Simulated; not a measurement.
# K3Ge2As4, PBE: a self-consistent calculation at fixed positions

Program: an electronic-structure code (development build), plane waves with its own PAW datasets. The cell is a crystal's, with a point defect. It was generated, and needn't be a real material.

## Input

Lengths are in Å, energies in eV and positions fractional. Keys for the starting density, mixing and convergence are left out.

```yaml
crystal:
  lattice:
    - [0.077196, -0.087121, 6.593763]
    - [6.980163, -3.685547, 3.421987]
    - [6.932736, 3.74185, -3.265284]
  atoms:
    - { symbol: K, position: [0.322378, 0.022435, 0.680179] }
    - { symbol: K, position: [0.170111, 0.691824, 0.004945] }
    - { symbol: K, position: [0.845433, 0.302028, 0.99181] }
    - { symbol: Ge, position: [0.221239, 0.478983, 0.479852] }
    - { symbol: Ge, position: [0.740485, 0.49563, 0.480674] }
    - { symbol: As, position: [0.334543, 0.784268, 0.4216] }
    - { symbol: As, position: [0.692669, 0.208822, 0.583891] }
    - { symbol: As, position: [0.20239, 0.417626, 0.779096] }
    - { symbol: As, position: [0.815962, 0.590691, 0.231772] }
kpoints:
  mp_grid: { grid: [4, 3, 3], shift: [0.0, 0.0, 0.5] }
magnetization:
  spin_polarized: false
scf:
  occupations: { method: fermi_dirac }
  lower_state_search: "off"
hamiltonian:
  pseudopotentials: { kind: paw }
  xc: pbe
basis:
  ecutwfc: 420
```

## Result

- Free energy: -32628.8393 eV per cell, -3625.4266 eV per atom (its zero depends on the PAW datasets)
- Energy extrapolated to zero smearing: -32628.7536 eV per cell
- Valence electrons: 115
- k-points at the start of the run: 19
- Spin: not polarised

Electrons near each atom are the smooth valence density's integral over a sphere (radii in Å: K 1.40, Ge 1.40, As 1.40). The spheres may overlap, only waves up to 11 Å⁻¹ are summed, and the values aren't ionic charges.

| Atom | Electrons |
|---|---|
| K 1 | 7.81 |
| K 2 | 7.82 |
| K 3 | 7.80 |
| Ge 4 | 13.04 |
| Ge 5 | 12.97 |
| As 6 | 13.84 |
| As 7 | 13.97 |
| As 8 | 13.90 |
| As 9 | 14.27 |

Long-wave Fourier components of the smooth valence density, as its integral over the cell times exp(-iG·r), in electrons:

| h k l | d, Å | Re | Im |
|---|---|---|---|
| 0 1 1 | 6.955 | 36.3 | 11.7 |
| 0 0 1 | 6.513 | -33.1 | 4.12 |
| 0 1 0 | 6.468 | -39.7 | -2.48 |
| 1 1 0 | 6.010 | 2.18 | -6.49 |
| 1 0 -1 | 5.903 | 0.53 | 4.28 |
| 1 1 -1 | 4.968 | 10.5 | 5.51 |
| 1 0 0 | 4.841 | 3.45 | -5.79 |
| 1 2 0 | 4.065 | 29.8 | -6.80 |
| 1 0 -2 | 4.021 | -23.4 | 1.87 |
| 1 1 1 | 4.016 | -23.7 | 3.61 |
| 0 1 2 | 3.935 | -22.1 | -13.2 |
| 1 -1 -1 | 3.932 | 24.8 | 3.48 |
| 0 2 1 | 3.905 | -26.7 | 1.63 |
| 1 2 1 | 3.834 | -11.7 | -3.55 |

This state isn't known to be the ground state.
